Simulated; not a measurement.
# O6La2V2, a composed functional: a self-consistent calculation at fixed positions

Program: an electronic-structure code (development build), plane waves with its own PAW datasets. The cell is a slab in vacuum. It was generated, and needn't be a real material.

## Input

Lengths are in Å, energies in eV and positions fractional. Keys for the starting density, mixing and convergence are left out.

```yaml
crystal:
  lattice:
    - [3.771813, 0.0, 0.0]
    - [-0.0218, 3.926509, 0.0]
    - [0.0, 0.0, 23.17806241]
  atoms:
    - { symbol: O, position: [0.03013, 0.459907, 0.3730982], spin: 0.0 }
    - { symbol: O, position: [0.008901, 0.373312, 0.55570822], spin: 0.0 }
    - { symbol: O, position: [0.45887, 0.960051, 0.36711381], spin: 0.0 }
    - { symbol: O, position: [0.549204, 0.857747, 0.55217329], spin: 0.0 }
    - { symbol: O, position: [0.52421, 0.409162, 0.45538121], spin: 0.0 }
    - { symbol: O, position: [0.607117, 0.34188, 0.63327392], spin: 0.0 }
    - { symbol: La, position: [0.010106, 0.94103, 0.44874013], spin: 0.0 }
    - { symbol: La, position: [0.090769, 0.859256, 0.62462262], spin: 0.0 }
    - { symbol: V, position: [0.485639, 0.496783, 0.36672608], spin: 2.0 }
    - { symbol: V, position: [0.558239, 0.397822, 0.54210296], spin: -2.0 }
kpoints:
  mp_grid: { grid: [5, 5, 1], shift: [0.5, 0.0, 0.0] }
magnetization:
  spin_polarized: true
scf:
  occupations: { method: fermi_dirac }
hamiltonian:
  pseudopotentials: { kind: paw }
  xc: { exchange: r2scan, correlation: pbe }
efield:
  axis: 3
  dipole_correction: true
basis:
  ecutwfc: 500
```

## Result

- Free energy: -21786.0015 eV per cell, -2178.6002 eV per atom (its zero depends on the PAW datasets)
- Energy extrapolated to zero smearing: -21785.9599 eV per cell
- Valence electrons: 84
- k-points at the start of the run: 13
- Spin: collinear
- Total spin moment of the cell: about -0.3 μB

Electrons near each atom are the smooth valence density's integral over a sphere (radii in Å: O 0.95, La 1.40, V 1.40). The spheres may overlap, only waves up to 11 Å⁻¹ are summed, and the values aren't ionic charges. The spin moments are the program's own, from other spheres that don't overlap.

| Atom | Electrons | Spin moment, μB |
|---|---|---|
| O 1 | 5.83 | -0.03 |
| O 2 | 5.87 | 0.01 |
| O 3 | 5.76 | 0.00 |
| O 4 | 5.82 | -0.01 |
| O 5 | 5.74 | -0.02 |
| O 6 | 5.65 | 0.00 |
| La 7 | 8.10 | 0.00 |
| La 8 | 8.13 | -0.04 |
| V 9 | 13.24 | 1.21 |
| V 10 | 13.53 | -1.28 |

Long-wave Fourier components of the smooth valence density, as its integral over the cell times exp(-iG·r), in electrons:

| h k l | d, Å | Re | Im |
|---|---|---|---|
| 0 0 1 | 23.178 | -68.1 | -3.98 |
| 0 0 2 | 11.589 | 30.5 | 3.71 |
| 0 0 3 | 7.726 | 6.20 | 2.13 |
| 0 0 4 | 5.795 | -23.3 | -10.7 |
| 0 0 5 | 4.636 | 17.6 | 16.9 |
| 0 1 0 | 3.926 | -16.0 | -6.46 |
| 0 1 1 | 3.871 | 14.4 | 10.5 |
| 0 1 -1 | 3.871 | 11.3 | 1.48 |
| 0 0 6 | 3.863 | -1.00 | -16.9 |
| 1 0 0 | 3.772 | -17.0 | 2.29 |
| 1 0 1 | 3.723 | 9.77 | 1.77 |
| 1 0 -1 | 3.723 | 17.4 | -7.48 |
| 0 1 2 | 3.719 | -7.93 | -9.75 |
| 0 1 -2 | 3.719 | -2.99 | 0.14 |

This state isn't known to be the ground state.
